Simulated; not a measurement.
# YbGe2Rh2, r2SCAN: a self-consistent calculation at fixed positions

Program: an electronic-structure code (development build), plane waves with its own PAW datasets. The cell is a known structure type with other elements put in, at an estimated volume. It was generated, and needn't be a real material.

## Input

Lengths are in Å, energies in eV and positions fractional. Keys for the starting density, mixing and convergence are left out.

```yaml
crystal:
  lattice:
    - [0.0, 4.105919, 0.0]
    - [4.105919, 0.0, 0.0]
    - [2.05296, 2.05296, -5.107131]
  atoms:
    - { symbol: Yb, position: [0.0, 0.0, 0.0] }
    - { symbol: Ge, position: [0.378, 0.378, 0.244] }
    - { symbol: Ge, position: [0.622, 0.622, 0.756] }
    - { symbol: Rh, position: [0.75, 0.25, 0.5] }
    - { symbol: Rh, position: [0.25, 0.75, 0.5] }
kpoints:
  mp_grid: { grid: [5, 5, 4], shift: [0.5, 0.5, 0.0] }
magnetization:
  spin_polarized: false
scf:
  occupations: { method: fermi_dirac }
  lower_state_search: standard
hamiltonian:
  pseudopotentials: { kind: paw }
  xc: r2scan
basis:
  ecutwfc: 500
```

## Result

- Free energy: -35246.7662 eV per cell, -7049.3532 eV per atom (its zero depends on the PAW datasets)
- Energy extrapolated to zero smearing: -35246.7017 eV per cell
- Valence electrons: 86
- k-points at the start of the run: 33
- Spin: not polarised

Electrons near each atom are the smooth valence density's integral over a sphere (radii in Å: Yb 1.40, Ge 1.40, Rh 1.40). The spheres may overlap, only waves up to 11 Å⁻¹ are summed, and the values aren't ionic charges.

| Atom | Electrons |
|---|---|
| Yb 1 | 22.08 |
| Ge 2 | 13.45 |
| Ge 3 | 13.45 |
| Rh 4 | 16.51 |
| Rh 5 | 16.51 |

Long-wave Fourier components of the smooth valence density, as its integral over the cell times exp(-iG·r), in electrons:

| h k l | d, Å | Re | Im |
|---|---|---|---|
| 0 0 1 | 5.107 | -7.33 | 0.00 |
| 1 0 1 | 3.810 | 2.84 | 0.00 |
| 0 1 0 | 3.810 | 2.84 | 0.00 |
| 0 1 1 | 3.810 | 2.84 | 0.00 |
| 1 0 0 | 3.810 | 2.84 | 0.00 |
| 1 1 1 | 2.903 | 14.2 | 0.00 |
| 1 -1 0 | 2.903 | 14.2 | 0.00 |
| 0 1 -1 | 2.621 | 26.9 | 0.00 |
| 0 1 2 | 2.621 | 26.9 | 0.00 |
| 1 0 2 | 2.621 | 26.9 | 0.00 |
| 1 0 -1 | 2.621 | 26.9 | 0.00 |
| 0 0 2 | 2.554 | 15.4 | 0.00 |
| 1 1 0 | 2.524 | 33.4 | 0.00 |
| 1 -1 1 | 2.524 | 33.4 | 0.00 |

This state isn't known to be the ground state.
